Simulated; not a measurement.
# IF2, PBE: a self-consistent calculation at fixed positions

Program: an electronic-structure code (development build), plane waves with its own PAW datasets. The cell is a known structure type with other elements put in, then strained and with its atoms displaced. It was generated, and needn't be a real material.

## Input

Lengths are in Å, energies in eV and positions fractional. Keys for the starting density, mixing and convergence are left out.

```yaml
crystal:
  lattice:
    - [8.9e-05, 3.096603, 3.093337]
    - [3.094138, 5.1e-05, 3.093375]
    - [3.09281, 3.095314, 0.001378]
  atoms:
    - { symbol: I, position: [0.977933, 0.030138, 0.004142] }
    - { symbol: F, position: [0.277411, 0.241343, 0.234378] }
    - { symbol: F, position: [0.760227, 0.759444, 0.746401] }
kpoints:
  mp_grid: { grid: [5, 5, 5], shift: [0.0, 0.0, 0.0] }
magnetization:
  spin_polarized: false
scf:
  occupations: { method: fermi_dirac }
  lower_state_search: "off"
hamiltonian:
  pseudopotentials: { kind: paw }
  xc: pbe
basis:
  ecutwfc: 420
```

## Result

- Free energy: -9125.3489 eV per cell, -3041.7830 eV per atom (its zero depends on the PAW datasets)
- Energy extrapolated to zero smearing: -9125.2747 eV per cell
- Valence electrons: 31
- k-points at the start of the run: 63
- Spin: not polarised

Electrons near each atom are the smooth valence density's integral over a sphere (radii in Å: I 1.40, F 0.96). The spheres may overlap, only waves up to 11 Å⁻¹ are summed, and the values aren't ionic charges.

| Atom | Electrons |
|---|---|
| I 1 | 14.58 |
| F 2 | 6.54 |
| F 3 | 6.54 |

Long-wave Fourier components of the smooth valence density, as its integral over the cell times exp(-iG·r), in electrons:

| h k l | d, Å | Re | Im |
|---|---|---|---|
| 1 1 1 | 3.573 | 10.8 | -0.84 |
| 0 1 0 | 3.573 | 11.8 | -2.11 |
| 1 0 0 | 3.573 | 10.6 | 1.63 |
| 0 0 1 | 3.571 | 11.7 | -0.26 |
| 1 0 1 | 3.096 | -0.89 | 1.78 |
| 0 1 1 | 3.093 | -1.03 | -2.81 |
| 1 1 0 | 3.093 | -0.78 | 0.81 |
| 1 -1 0 | 2.189 | 15.4 | 1.35 |
| 2 1 1 | 2.188 | 15.8 | -1.09 |
| 1 1 2 | 2.188 | 15.8 | -0.74 |
| 1 2 1 | 2.188 | 15.6 | -2.45 |
| 0 1 -1 | 2.188 | 15.7 | -1.72 |
| 1 0 -1 | 2.187 | 15.6 | -0.34 |
| 2 0 1 | 1.867 | 6.32 | 1.42 |

This state isn't known to be the ground state.
